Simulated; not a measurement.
# Ni5Hf2, r2SCAN: a self-consistent calculation at fixed positions

Program: an electronic-structure code (development build), plane waves with its own PAW datasets. The cell is a crystal's, with a point defect. It was generated, and needn't be a real material.

## Input

Lengths are in Å, energies in eV and positions fractional. Keys for the starting density, mixing and convergence are left out.

```yaml
crystal:
  lattice:
    - [3.704859, -0.004132, -3.724989]
    - [0.000949, 3.632942, 0.005081]
    - [3.682279, 0.00603, 3.702409]
  atoms:
    - { symbol: Ni, position: [0.208399, 0.505386, 0.759855] }
    - { symbol: Ni, position: [0.75598, 0.510327, 0.264011] }
    - { symbol: Ni, position: [0.495491, 0.984137, 0.016401] }
    - { symbol: Ni, position: [0.26221, 0.522025, 0.294008] }
    - { symbol: Ni, position: [0.767386, 0.483851, 0.765118] }
    - { symbol: Hf, position: [0.950402, 0.955533, 0.026559] }
    - { symbol: Hf, position: [0.506984, 0.003288, 0.483297] }
kpoints:
  mp_grid: { grid: [4, 5, 4], shift: [0.0, 0.5, 0.0] }
magnetization:
  spin_polarized: false
scf:
  occupations: { method: gaussian, width: 0.0504 }
  lower_state_search: "off"
hamiltonian:
  pseudopotentials: { kind: paw }
  xc: r2scan
basis:
  ecutwfc: 500
```

## Result

- Free energy: -60692.8514 eV per cell, -8670.4073 eV per atom (its zero depends on the PAW datasets)
- Energy extrapolated to zero smearing: -60692.8500 eV per cell
- Valence electrons: 142
- k-points at the start of the run: 42
- Spin: not polarised

Electrons near each atom are the smooth valence density's integral over a sphere (radii in Å: Ni 1.38, Hf 1.40). The spheres may overlap, only waves up to 11 Å⁻¹ are summed, and the values aren't ionic charges.

| Atom | Electrons |
|---|---|
| Ni 1 | 17.75 |
| Ni 2 | 18.18 |
| Ni 3 | 18.00 |
| Ni 4 | 17.98 |
| Ni 5 | 18.01 |
| Hf 6 | 24.38 |
| Hf 7 | 24.26 |

Long-wave Fourier components of the smooth valence density, as its integral over the cell times exp(-iG·r), in electrons:

| h k l | d, Å | Re | Im |
|---|---|---|---|
| 1 0 0 | 5.254 | -12.0 | 7.88 |
| 0 0 1 | 5.222 | 12.7 | -7.15 |
| 1 0 -1 | 3.714 | 22.5 | 1.42 |
| 1 0 1 | 3.693 | 24.9 | 14.5 |
| 0 1 0 | 3.633 | -6.16 | 8.49 |
| 1 -1 0 | 2.990 | -20.9 | 1.67 |
| 1 1 0 | 2.986 | -18.0 | 8.47 |
| 0 1 1 | 2.985 | 19.9 | -0.85 |
| 0 1 -1 | 2.979 | 10.9 | 12.3 |
| 2 0 0 | 2.627 | -7.27 | 7.90 |
| 0 0 2 | 2.611 | -5.47 | 8.39 |
| 1 -1 -1 | 2.600 | 18.1 | 3.83 |
| 1 1 -1 | 2.593 | 14.0 | 6.76 |
| 1 1 1 | 2.591 | 16.0 | -0.12 |

This state isn't known to be the ground state.
